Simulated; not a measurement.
# MgI2Si2Te4, r2SCAN: a self-consistent calculation at fixed positions

Program: an electronic-structure code (development build), plane waves with its own PAW datasets. The cell is a stack of two films. It was generated, and needn't be a real material.

## Input

Lengths are in Å, energies in eV and positions fractional. Keys for the starting density, mixing and convergence are left out.

```yaml
crystal:
  lattice:
    - [6.934661, 0.008039, -0.002604]
    - [0.00498, 4.274507, 0.001001]
    - [-0.004594, 0.00285, 12.23497]
  atoms:
    - { symbol: Mg, position: [0.586992, 0.133493, 0.043128] }
    - { symbol: I, position: [0.849598, 0.112279, 0.249252] }
    - { symbol: I, position: [0.340661, 0.596552, 0.139675] }
    - { symbol: Si, position: [0.966916, 0.890944, 0.595836] }
    - { symbol: Si, position: [0.962917, 0.438489, 0.925591] }
    - { symbol: Te, position: [0.247302, 0.423157, 0.474661] }
    - { symbol: Te, position: [0.217382, 0.934402, 0.786381] }
    - { symbol: Te, position: [0.704345, 0.925042, 0.398753] }
    - { symbol: Te, position: [0.696204, 0.385902, 0.700742] }
kpoints:
  mp_grid: { grid: [3, 4, 2], shift: [0.0, 0.0, 0.0] }
magnetization:
  spin_polarized: false
scf:
  occupations: { method: cold, width: 0.1599 }
  lower_state_search: "off"
hamiltonian:
  pseudopotentials: { kind: paw }
  xc: r2scan
basis:
  ecutwfc: 500
```

## Result

- Free energy: -46233.9995 eV per cell, -5137.1111 eV per atom (its zero depends on the PAW datasets)
- Energy extrapolated to zero smearing: -46234.0031 eV per cell
- Valence electrons: 116
- k-points at the start of the run: 14
- Spin: not polarised

Electrons near each atom are the smooth valence density's integral over a sphere (radii in Å: Mg 1.40, I 1.40, Si 1.40, Te 1.40). The spheres may overlap, only waves up to 11 Å⁻¹ are summed, and the values aren't ionic charges.

| Atom | Electrons |
|---|---|
| Mg 1 | 8.57 |
| I 2 | 15.38 |
| I 3 | 15.07 |
| Si 4 | 2.63 |
| Si 5 | 2.55 |
| Te 6 | 13.86 |
| Te 7 | 13.88 |
| Te 8 | 14.36 |
| Te 9 | 13.88 |

Long-wave Fourier components of the smooth valence density, as its integral over the cell times exp(-iG·r), in electrons:

| h k l | d, Å | Re | Im |
|---|---|---|---|
| 0 0 1 | 12.235 | -8.80 | -9.70 |
| 1 0 0 | 6.935 | -6.63 | 4.24 |
| 0 0 2 | 6.117 | -13.7 | -3.94 |
| 1 0 -1 | 6.035 | -16.3 | -10.4 |
| 1 0 1 | 6.031 | 2.17 | -4.36 |
| 1 0 -2 | 4.589 | -6.00 | -22.2 |
| 1 0 2 | 4.586 | -14.1 | -1.01 |
| 0 1 0 | 4.274 | 5.93 | -9.58 |
| 0 0 3 | 4.078 | -9.65 | -28.1 |
| 0 1 1 | 4.036 | 3.35 | -3.49 |
| 0 1 -1 | 4.035 | 2.20 | 7.24 |
| 1 1 0 | 3.643 | 23.6 | 18.1 |
| 1 -1 0 | 3.635 | -8.08 | 20.3 |
| 1 0 -3 | 3.517 | 5.12 | 18.0 |

This state isn't known to be the ground state.
